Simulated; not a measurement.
# CuO, LDA with spin-orbit coupling: a self-consistent calculation at fixed positions

Program: an electronic-structure code (development build), plane waves with its own PAW datasets. The cell is a known structure type with other elements put in, then strained and with its atoms displaced. It was generated, and needn't be a real material.

## Input

Lengths are in Å, energies in eV and positions fractional. Keys for the starting density, mixing and convergence are left out.

```yaml
crystal:
  lattice:
    - [0.003227, 2.121225, 2.1086]
    - [2.159002, -0.01613, 2.127958]
    - [2.14515, 2.12673, -0.002278]
  atoms:
    - { symbol: Cu, position: [0.904248, 0.041165, 0.969853], spin: 1, spin_axis: [0.71015, 0.70405, -0.00075] }
    - { symbol: O, position: [0.527564, 0.512599, 0.520369] }
kpoints:
  mp_grid: { grid: [7, 7, 7], shift: [0.5, 0.0, 0.5] }
magnetization:
  noncollinear: true
  spin_orbit: true
scf:
  occupations: { method: gaussian, width: 0.019 }
hamiltonian:
  pseudopotentials: { kind: paw_fr }
  xc: lda
basis:
  ecutwfc: 420
```

## Result

- Free energy: -7109.2468 eV per cell, -3554.6234 eV per atom (its zero depends on the PAW datasets)
- Energy extrapolated to zero smearing: -7109.2466 eV per cell
- Valence electrons: 25
- k-points at the start of the run: 343
- Spin: spinor wavefunctions
- Total spin moment of the cell: about (-0.2, 0.1, 0.0) μB

Electrons near each atom are the smooth valence density's integral over a sphere (radii in Å: Cu 1.40, O 0.95). The spheres may overlap, only waves up to 11 Å⁻¹ are summed, and the values aren't ionic charges. The spin moments are the program's own, under a smooth weight round each atom that overlaps its neighbours', so an atom can show some of a neighbour's spin and they needn't add up to the total.

| Atom | Electrons | Spin moment (x, y, z), μB |
|---|---|---|
| Cu 1 | 19.07 | -0.14, 0.03, -0.02 |
| O 2 | 5.64 | -0.10, 0.02, -0.02 |

Long-wave Fourier components of the smooth valence density, as its integral over the cell times exp(-iG·r), in electrons:

| h k l | d, Å | Re | Im |
|---|---|---|---|
| 0 1 0 | 2.483 | 8.92 | -3.07 |
| 0 0 1 | 2.462 | 9.10 | 2.96 |
| 1 1 1 | 2.458 | 7.76 | 8.05 |
| 1 0 0 | 2.453 | 7.06 | 8.05 |
| 0 1 1 | 2.150 | 15.1 | -1.49 |
| 1 0 1 | 2.132 | 11.5 | 7.58 |
| 1 1 0 | 2.119 | 14.3 | 3.21 |
| 1 -1 0 | 1.518 | 7.51 | 6.46 |
| 1 2 1 | 1.516 | 9.99 | 1.56 |
| 0 1 -1 | 1.511 | 9.67 | -3.69 |
| 1 1 2 | 1.510 | 8.08 | 4.88 |
| 1 0 -1 | 1.504 | 9.67 | 3.38 |
| 2 1 1 | 1.495 | 5.09 | 6.87 |
| 0 2 1 | 1.300 | 5.54 | -1.95 |

This state isn't known to be the ground state.
